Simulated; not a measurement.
# H3KEu, PBE: a self-consistent calculation at fixed positions

Program: an electronic-structure code (development build), plane waves with its own PAW datasets. The cell is a known structure type with other elements put in, then strained and with its atoms displaced. It was generated, and needn't be a real material.

## Input

Lengths are in Å, energies in eV and positions fractional. Keys for the starting density, mixing and convergence are left out.

```yaml
crystal:
  lattice:
    - [4.033905, 0.107584, -0.007223]
    - [0.107584, 4.25077, -0.000567]
    - [-0.007223, -0.000567, 3.995909]
  atoms:
    - { symbol: H, position: [0.492616, 0.987185, 0.000195] }
    - { symbol: H, position: [0.003001, 0.509042, 0.988599] }
    - { symbol: H, position: [0.001193, 0.011765, 0.505546] }
    - { symbol: K, position: [0.00905, 0.006544, 0.993317] }
    - { symbol: Eu, position: [0.471, 0.512828, 0.509413] }
kpoints:
  mp_grid: { grid: [5, 4, 5], shift: [0.0, 0.0, 0.0] }
magnetization:
  spin_polarized: false
scf:
  occupations: { method: fermi_dirac }
  lower_state_search: "off"
hamiltonian:
  pseudopotentials: { kind: paw }
  xc: pbe
basis:
  ecutwfc: 420
```

## Result

- Free energy: -10343.1608 eV per cell, -2068.6322 eV per atom (its zero depends on the PAW datasets)
- Energy extrapolated to zero smearing: -10342.7384 eV per cell
- Valence electrons: 29
- k-points at the start of the run: 51
- Spin: not polarised

Electrons near each atom are the smooth valence density's integral over a sphere (radii in Å: H 0.66, K 1.40, Eu 1.40). The spheres may overlap, only waves up to 11 Å⁻¹ are summed, and the values aren't ionic charges.

| Atom | Electrons |
|---|---|
| H 1 | 0.65 |
| H 2 | 0.64 |
| H 3 | 0.65 |
| K 4 | 8.30 |
| Eu 5 | 14.65 |

Long-wave Fourier components of the smooth valence density, as its integral over the cell times exp(-iG·r), in electrons:

| h k l | d, Å | Re | Im |
|---|---|---|---|
| 0 1 0 | 4.246 | -4.74 | 0.79 |
| 1 0 0 | 4.030 | -4.45 | -2.59 |
| 0 0 1 | 3.996 | -4.60 | 1.06 |
| 1 1 0 | 3.002 | 13.9 | 0.38 |
| 0 1 -1 | 2.910 | 13.6 | -0.39 |
| 0 1 1 | 2.910 | 13.5 | -1.18 |
| 1 -1 0 | 2.850 | 13.0 | 2.42 |
| 1 0 -1 | 2.843 | 13.0 | 1.62 |
| 1 0 1 | 2.832 | 13.2 | 1.10 |
| 1 1 -1 | 2.403 | -5.58 | -1.73 |
| 1 1 1 | 2.397 | -5.63 | -0.56 |
| 1 -1 -1 | 2.323 | -5.04 | -2.54 |
| 1 -1 1 | 2.318 | -5.25 | -1.44 |
| 0 2 0 | 2.123 | 11.4 | -1.38 |

This state isn't known to be the ground state.
